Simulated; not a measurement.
# Se4Pr2Rb2, a composed functional: a self-consistent calculation at fixed positions

Program: an electronic-structure code (development build), plane waves with its own PAW datasets. The cell is strained, with displaced atoms. It was generated, and needn't be a real material.

## Input

Lengths are in Å, energies in eV and positions fractional. Keys for the starting density, mixing and convergence are left out.

```yaml
crystal:
  lattice:
    - [6.734378, 4.087839, -0.116739]
    - [-2.039494, 3.732251, -0.049984]
    - [-2.202612, 1.045346, 7.679334]
  atoms:
    - { symbol: Se, position: [0.106919, 0.72232, 0.707264] }
    - { symbol: Se, position: [0.637, 0.166301, 0.726081] }
    - { symbol: Se, position: [0.356101, 0.790034, 0.375536] }
    - { symbol: Se, position: [0.913586, 0.382757, 0.284432] }
    - { symbol: Pr, position: [0.184161, 0.297954, 0.545775] }
    - { symbol: Pr, position: [0.743639, 0.682532, 0.495998] }
    - { symbol: Rb, position: [0.962401, 0.993293, 0.952974] }
    - { symbol: Rb, position: [0.488102, 0.559749, 0.991616] }
kpoints:
  mp_grid: { grid: [3, 5, 3], shift: [0.5, 0.0, 0.0] }
magnetization:
  spin_polarized: false
scf:
  occupations: { method: gaussian, width: 0.0651 }
  lower_state_search: "off"
hamiltonian:
  pseudopotentials: { kind: paw }
  xc:
    exchange: { pbe: { weight: 1.0, kappa: 0.598, mu: 0.1788 } }
    correlation: { pbe: { weight: 1.0, beta: 0.0631 } }
basis:
  ecutwfc: 420
```

## Result

- Free energy: -42053.9556 eV per cell, -5256.7445 eV per atom (its zero depends on the PAW datasets)
- Energy extrapolated to zero smearing: -42053.8944 eV per cell
- Valence electrons: 108
- k-points at the start of the run: 23
- Spin: not polarised

Electrons near each atom are the smooth valence density's integral over a sphere (radii in Å: Se 1.40, Pr 1.40, Rb 1.40). The spheres may overlap, only waves up to 11 Å⁻¹ are summed, and the values aren't ionic charges.

| Atom | Electrons |
|---|---|
| Se 1 | 15.32 |
| Se 2 | 15.08 |
| Se 3 | 15.02 |
| Se 4 | 15.11 |
| Pr 5 | 10.64 |
| Pr 6 | 10.38 |
| Rb 7 | 7.54 |
| Rb 8 | 7.46 |

Long-wave Fourier components of the smooth valence density, as its integral over the cell times exp(-iG·r), in electrons:

| h k l | d, Å | Re | Im |
|---|---|---|---|
| 1 0 0 | 7.717 | 9.44 | 0.15 |
| 0 0 1 | 7.681 | -26.9 | 9.62 |
| 1 0 -1 | 6.074 | -1.28 | 8.58 |
| 1 0 1 | 4.976 | -2.27 | 5.31 |
| 0 1 0 | 4.118 | -7.41 | 7.37 |
| 0 1 1 | 4.071 | 6.38 | 5.80 |
| 2 0 0 | 3.858 | 1.60 | -4.19 |
| 0 0 2 | 3.840 | -10.6 | 7.52 |
| 1 1 0 | 3.780 | 10.6 | -3.34 |
| 2 0 -1 | 3.757 | -22.0 | 5.25 |
| 1 0 -2 | 3.745 | -10.3 | -0.80 |
| 1 -1 -1 | 3.621 | -1.27 | -2.01 |
| 1 1 1 | 3.580 | -24.2 | 16.2 |
| 1 -1 0 | 3.502 | -22.8 | 2.04 |

This state isn't known to be the ground state.
